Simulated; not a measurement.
# SiH3Cl, PBE: a self-consistent calculation at fixed positions

Program: an electronic-structure code (development build), plane waves with its own PAW datasets. The system is an isolated atom, molecule or cluster in a periodic box.

## Input

Lengths are in Å, energies in eV and positions fractional. Keys for the starting density, mixing and convergence are left out.

```yaml
crystal:
  lattice:
    - [11.376637, 0.0, 0.0]
    - [0.0, 11.890457, 0.0]
    - [0.0, 0.0, 11.199263]
  atoms:
    - { symbol: Si, position: [0.503148362, 0.47308361, 0.486726693] }
    - { symbol: H, position: [0.600667459, 0.493106492, 0.405657176] }
    - { symbol: H, position: [0.399332541, 0.45893838, 0.418283086] }
    - { symbol: Cl, position: [0.4832295, 0.617923745, 0.594342824] }
    - { symbol: H, position: [0.524148187, 0.382076255, 0.553033737] }
kpoints:
  mp_grid: { grid: [1, 1, 1], shift: [0.0, 0.0, 0.0] }
magnetization:
  spin_polarized: false
scf:
  occupations: { method: fixed }
  lower_state_search: "off"
hamiltonian:
  pseudopotentials: { kind: paw }
  xc: pbe
basis:
  ecutwfc: 420
```

## Result

- Free energy: -1764.0731 eV per cell, -352.8146 eV per atom (its zero depends on the PAW datasets)
- Valence electrons: 14
- k-points at the start of the run: 1
- Spin: not polarised

Electrons near each atom are the smooth valence density's integral over a sphere (radii in Å: Si 1.40, H 0.66, Cl 1.28). The spheres may overlap, only waves up to 11 Å⁻¹ are summed, and the values aren't ionic charges.

| Atom | Electrons |
|---|---|
| Si 1 | 4.26 |
| H 2 | 0.74 |
| H 3 | 0.77 |
| Cl 4 | 6.25 |
| H 5 | 0.82 |

Long-wave Fourier components of the smooth valence density, as its integral over the cell times exp(-iG·r), in electrons:

| h k l | d, Å | Re | Im |
|---|---|---|---|
| 0 1 0 | 11.890 | -11.2 | 3.07 |
| 1 0 0 | 11.377 | -12.8 | -0.49 |
| 0 0 1 | 11.199 | -11.7 | 2.78 |
| 1 1 0 | 8.220 | 10.6 | -2.62 |
| 1 -1 0 | 8.220 | 9.71 | 3.25 |
| 0 1 1 | 8.152 | 6.97 | -3.88 |
| 0 1 -1 | 8.152 | 11.8 | -0.60 |
| 1 0 1 | 7.981 | 11.1 | -2.42 |
| 1 0 -1 | 7.981 | 10.3 | 3.19 |
| 1 1 1 | 6.627 | -6.93 | 3.96 |
| 1 1 -1 | 6.627 | -10.8 | -0.15 |
| 1 -1 1 | 6.627 | -10.7 | -1.01 |
| 1 -1 -1 | 6.627 | -5.64 | -3.79 |
| 0 2 0 | 5.945 | 4.94 | -3.57 |

This state isn't known to be the ground state.
